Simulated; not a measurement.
# H3Nb3Fe3, r2SCAN: a self-consistent calculation at fixed positions

Program: an electronic-structure code (development build), plane waves with its own PAW datasets. The cell is a known structure type with other elements put in, at an estimated volume. It was generated, and needn't be a real material.

## Input

Lengths are in Å, energies in eV and positions fractional. Keys for the starting density, mixing and convergence are left out.

```yaml
crystal:
  lattice:
    - [2.983662, 5.167852, 0.0]
    - [-2.983662, 5.167852, 0.0]
    - [0.0, 0.0, 3.196462]
  atoms:
    - { symbol: H, position: [0.0, 0.0, 0.5] }
    - { symbol: Nb, position: [0.6, 0.4, 0.0] }
    - { symbol: Nb, position: [0.4, 0.0, 0.0] }
    - { symbol: Nb, position: [0.0, 0.6, 0.0] }
    - { symbol: Fe, position: [0.256, 0.744, 0.5] }
    - { symbol: Fe, position: [0.744, 0.0, 0.5] }
    - { symbol: Fe, position: [0.0, 0.256, 0.5] }
    - { symbol: H, position: [0.3333, 0.3334, 0.5] }
    - { symbol: H, position: [0.6667, 0.6666, 0.5] }
kpoints:
  mp_grid: { grid: [4, 4, 6], shift: [0.0, 0.0, 0.5] }
magnetization:
  spin_polarized: false
scf:
  occupations: { method: fermi_dirac }
  lower_state_search: "off"
hamiltonian:
  pseudopotentials: { kind: paw }
  xc: r2scan
basis:
  ecutwfc: 500
```

## Result

- Free energy: -27192.6090 eV per cell, -3021.4010 eV per atom (its zero depends on the PAW datasets)
- Energy extrapolated to zero smearing: -27192.5161 eV per cell
- Valence electrons: 90
- k-points at the start of the run: 21
- Spin: not polarised

Electrons near each atom are the smooth valence density's integral over a sphere (radii in Å: H 0.66, Nb 1.40, Fe 1.40). The spheres may overlap, only waves up to 11 Å⁻¹ are summed, and the values aren't ionic charges.

| Atom | Electrons |
|---|---|
| H 1 | 0.90 |
| Nb 2 | 11.41 |
| Nb 3 | 11.41 |
| Nb 4 | 11.41 |
| Fe 5 | 16.27 |
| Fe 6 | 16.27 |
| Fe 7 | 16.27 |
| H 8 | 0.56 |
| H 9 | 0.56 |

Long-wave Fourier components of the smooth valence density, as its integral over the cell times exp(-iG·r), in electrons:

| h k l | d, Å | Re | Im |
|---|---|---|---|
| 0 1 0 | 5.168 | 6.82 | 0.00 |
| 1 0 0 | 5.168 | 6.82 | 0.00 |
| 1 1 0 | 5.168 | 6.82 | 0.00 |
| 0 0 1 | 3.196 | -16.0 | 0.00 |
| 1 2 0 | 2.984 | -19.2 | 9.56 |
| 1 -1 0 | 2.984 | -19.2 | 9.56 |
| 2 1 0 | 2.984 | -19.2 | -9.56 |
| 0 1 1 | 2.719 | -13.7 | 0.00 |
| 0 1 -1 | 2.719 | -13.7 | 0.00 |
| 1 1 1 | 2.719 | -13.7 | 0.00 |
| 1 1 -1 | 2.719 | -13.7 | 0.00 |
| 1 0 1 | 2.719 | -13.7 | 0.00 |
| 1 0 -1 | 2.719 | -13.7 | 0.00 |
| 0 2 0 | 2.584 | -1.15 | 0.00 |

This state isn't known to be the ground state.
